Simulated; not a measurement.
# Pb3Sb2, PBE0: a self-consistent calculation at fixed positions

Program: an electronic-structure code (development build), plane waves with its own PAW datasets. The cell is a known structure type with other elements put in, at an estimated volume. It was generated, and needn't be a real material.

## Input

Lengths are in Å, energies in eV and positions fractional. Keys for the starting density, mixing and convergence are left out.

```yaml
crystal:
  lattice:
    - [5.22232, 0.0, 0.0]
    - [-2.61116, 4.522664, 0.0]
    - [0.0, 0.0, 8.256326]
  atoms:
    - { symbol: Pb, position: [0.3333, 0.6667, 0.63] }
    - { symbol: Pb, position: [0.6667, 0.3333, 0.37] }
    - { symbol: Sb, position: [0.3333, 0.6667, 0.235] }
    - { symbol: Sb, position: [0.6667, 0.3333, 0.765] }
    - { symbol: Pb, position: [0.0, 0.0, 0.0] }
kpoints:
  mp_grid: { grid: [3, 3, 1], shift: [0, 0, 0] }
magnetization:
  spin_polarized: false
scf:
  occupations: { method: fermi_dirac, width: 0.0149 }
hamiltonian:
  pseudopotentials: { kind: paw }
  xc: pbe0
basis:
  ecutwfc: 420
```

## Result

The hybrid ran on the mesh above. Its free energy and density were then corrected to a 4×4×2 mesh, by adding the change that a PBE run showed between the two meshes.

- Free energy: -48696.2562 eV per cell, -9739.2512 eV per atom (its zero depends on the PAW datasets)
- Valence electrons: 72
- k-points at the start of the run: 4
- Spin: not polarised

Electrons near each atom are the smooth valence density's integral over a sphere (radii in Å: Pb 1.40, Sb 1.40). The spheres may overlap, only waves up to 11 Å⁻¹ are summed, and the values aren't ionic charges.

| Atom | Electrons |
|---|---|
| Pb 1 | 11.89 |
| Pb 2 | 11.89 |
| Sb 3 | 13.00 |
| Sb 4 | 13.00 |
| Pb 5 | 11.76 |

Long-wave Fourier components of the smooth valence density, as its integral over the cell times exp(-iG·r), in electrons:

| h k l | d, Å | Re | Im |
|---|---|---|---|
| 0 0 1 | 8.256 | -2.06 | 0.00 |
| 0 1 0 | 4.523 | -11.7 | 0.00 |
| 1 0 0 | 4.523 | -11.7 | 0.00 |
| 1 -1 0 | 4.523 | -11.7 | 0.00 |
| 0 0 2 | 4.128 | -13.3 | 0.00 |
| 0 1 1 | 3.966 | 21.6 | 0.00 |
| 0 1 -1 | 3.966 | 8.08 | 0.00 |
| 1 0 1 | 3.966 | 8.08 | 0.00 |
| 1 0 -1 | 3.966 | 21.6 | 0.00 |
| 1 -1 1 | 3.966 | 21.6 | 0.00 |
| 1 -1 -1 | 3.966 | 8.09 | 0.00 |
| 0 1 2 | 3.049 | 32.7 | 0.00 |
| 0 1 -2 | 3.049 | 0.79 | 0.00 |
| 1 0 2 | 3.049 | 0.79 | 0.00 |

This state isn't known to be the ground state.
